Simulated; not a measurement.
# Ag2InTb, r2SCAN: a self-consistent calculation at fixed positions

Program: an electronic-structure code (development build), plane waves with its own PAW datasets. The cell is a known structure type with other elements put in, at an estimated volume. It was generated, and needn't be a real material.

## Input

Lengths are in Å, energies in eV and positions fractional. Keys for the starting density, mixing and convergence are left out.

```yaml
crystal:
  lattice:
    - [0.0, 3.468203, 3.468203]
    - [3.468203, 0.0, 3.468203]
    - [3.468203, 3.468203, 0.0]
  atoms:
    - { symbol: Ag, position: [0.25, 0.25, 0.25] }
    - { symbol: Ag, position: [0.75, 0.75, 0.75] }
    - { symbol: In, position: [0.0, 0.0, 0.0] }
    - { symbol: Tb, position: [0.5, 0.5, 0.5] }
kpoints:
  mp_grid: { grid: [5, 5, 5], shift: [0.0, 0.0, 0.0] }
magnetization:
  spin_polarized: false
scf:
  occupations: { method: fermi_dirac, width: 0.0198 }
  lower_state_search: standard
hamiltonian:
  pseudopotentials: { kind: paw }
  xc: r2scan
basis:
  ecutwfc: 500
```

## Result

- Free energy: -30772.4402 eV per cell, -7693.1101 eV per atom (its zero depends on the PAW datasets)
- Energy extrapolated to zero smearing: -30772.4363 eV per cell
- Valence electrons: 70
- k-points at the start of the run: 63 (the crystal's symmetry wasn't imposed)
- Spin: not polarised

Electrons near each atom are the smooth valence density's integral over a sphere (radii in Å: Ag 1.40, In 1.40, Tb 1.40). The spheres may overlap, only waves up to 11 Å⁻¹ are summed, and the values aren't ionic charges.

| Atom | Electrons |
|---|---|
| Ag 1 | 18.16 |
| Ag 2 | 18.16 |
| In 3 | 11.50 |
| Tb 4 | 16.82 |

Long-wave Fourier components of the smooth valence density, as its integral over the cell times exp(-iG·r), in electrons:

| h k l | d, Å | Re | Im |
|---|---|---|---|
| 0 0 1 | 4.005 | -4.54 | 0.00 |
| 0 1 0 | 4.005 | -4.54 | 0.00 |
| 1 0 0 | 4.005 | -4.54 | 0.00 |
| 1 1 1 | 4.005 | -4.54 | 0.00 |
| 0 1 1 | 3.468 | -6.50 | 0.00 |
| 1 0 1 | 3.468 | -6.50 | 0.00 |
| 1 1 0 | 3.468 | -6.50 | 0.00 |
| 0 1 -1 | 2.452 | 37.0 | 0.00 |
| 1 0 -1 | 2.452 | 37.0 | 0.00 |
| 1 1 2 | 2.452 | 37.0 | 0.00 |
| 1 2 1 | 2.452 | 37.0 | 0.00 |
| 1 -1 0 | 2.452 | 37.0 | 0.00 |
| 2 1 1 | 2.452 | 37.0 | 0.00 |
| 0 1 2 | 2.091 | -3.13 | 0.00 |

This state isn't known to be the ground state.
